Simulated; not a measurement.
# F5NaTl2Rh, a composed functional: a self-consistent calculation at fixed positions

Program: an electronic-structure code (development build), plane waves with its own PAW datasets. The cell is a crystal's, with a point defect. It was generated, and needn't be a real material.

## Input

Lengths are in Å, energies in eV and positions fractional. Keys for the starting density, mixing and convergence are left out.

```yaml
crystal:
  lattice:
    - [-0.032775, 4.307248, 4.347672]
    - [4.305654, -0.022762, 4.337659]
    - [4.291638, 4.283218, -0.008746]
  atoms:
    - { symbol: F, position: [0.220992, 0.781758, 0.260646] }
    - { symbol: F, position: [0.181386, 0.774295, 0.764297] }
    - { symbol: F, position: [0.735408, 0.232585, 0.777658] }
    - { symbol: F, position: [0.210132, 0.245866, 0.77157] }
    - { symbol: F, position: [0.722128, 0.793699, 0.268559] }
    - { symbol: Na, position: [0.519018, 0.499527, 0.498919] }
    - { symbol: Tl, position: [0.317121, 0.218402, 0.215361] }
    - { symbol: Tl, position: [0.734091, 0.768064, 0.722058] }
    - { symbol: Rh, position: [0.997475, 0.0073, 0.977682] }
kpoints:
  mp_grid: { grid: [2, 2, 2], shift: [0, 0, 0] }
magnetization:
  spin_polarized: false
scf:
  occupations: { method: fermi_dirac, width: 0.0747 }
hamiltonian:
  pseudopotentials: { kind: paw }
  xc: { exchange: pbesol, correlation: pbesol, exx: { coeff: 0.085 } }
basis:
  ecutwfc: 420
```

## Result

The hybrid ran on the mesh above. Its free energy and density were then corrected to a 4×4×4 mesh, by adding the change that a PBEsol run showed between the two meshes.

- Free energy: -34448.1717 eV per cell, -3827.5746 eV per atom (its zero depends on the PAW datasets)
- Valence electrons: 87
- k-points at the start of the run: 8
- Spin: not polarised

Electrons near each atom are the smooth valence density's integral over a sphere (radii in Å: F 0.96, Na 1.40, Tl 1.40, Rh 1.40). The spheres may overlap, only waves up to 11 Å⁻¹ are summed, and the values aren't ionic charges.

| Atom | Electrons |
|---|---|
| F 1 | 6.64 |
| F 2 | 6.71 |
| F 3 | 6.70 |
| F 4 | 6.68 |
| F 5 | 6.67 |
| Na 6 | 8.41 |
| Tl 7 | 11.11 |
| Tl 8 | 11.09 |
| Rh 9 | 16.31 |

Long-wave Fourier components of the smooth valence density, as its integral over the cell times exp(-iG·r), in electrons:

| h k l | d, Å | Re | Im |
|---|---|---|---|
| 1 0 0 | 5.017 | 5.02 | -3.85 |
| 0 1 0 | 5.002 | 14.2 | 5.63 |
| 0 0 1 | 4.980 | 7.88 | 8.31 |
| 1 1 1 | 4.967 | 8.22 | 8.84 |
| 1 1 0 | 4.347 | 8.60 | 2.69 |
| 0 1 1 | 4.315 | 21.3 | -6.67 |
| 1 0 1 | 4.306 | 8.47 | 3.56 |
| 1 0 -1 | 3.069 | 25.6 | -10.5 |
| 1 -1 0 | 3.065 | 25.1 | -4.02 |
| 2 1 1 | 3.060 | 13.3 | -1.10 |
| 0 1 -1 | 3.059 | 14.8 | -5.36 |
| 1 2 1 | 3.056 | 26.3 | 2.22 |
| 1 1 2 | 3.032 | 24.8 | 4.94 |
| 2 1 0 | 2.623 | 7.93 | -4.45 |

This state isn't known to be the ground state.
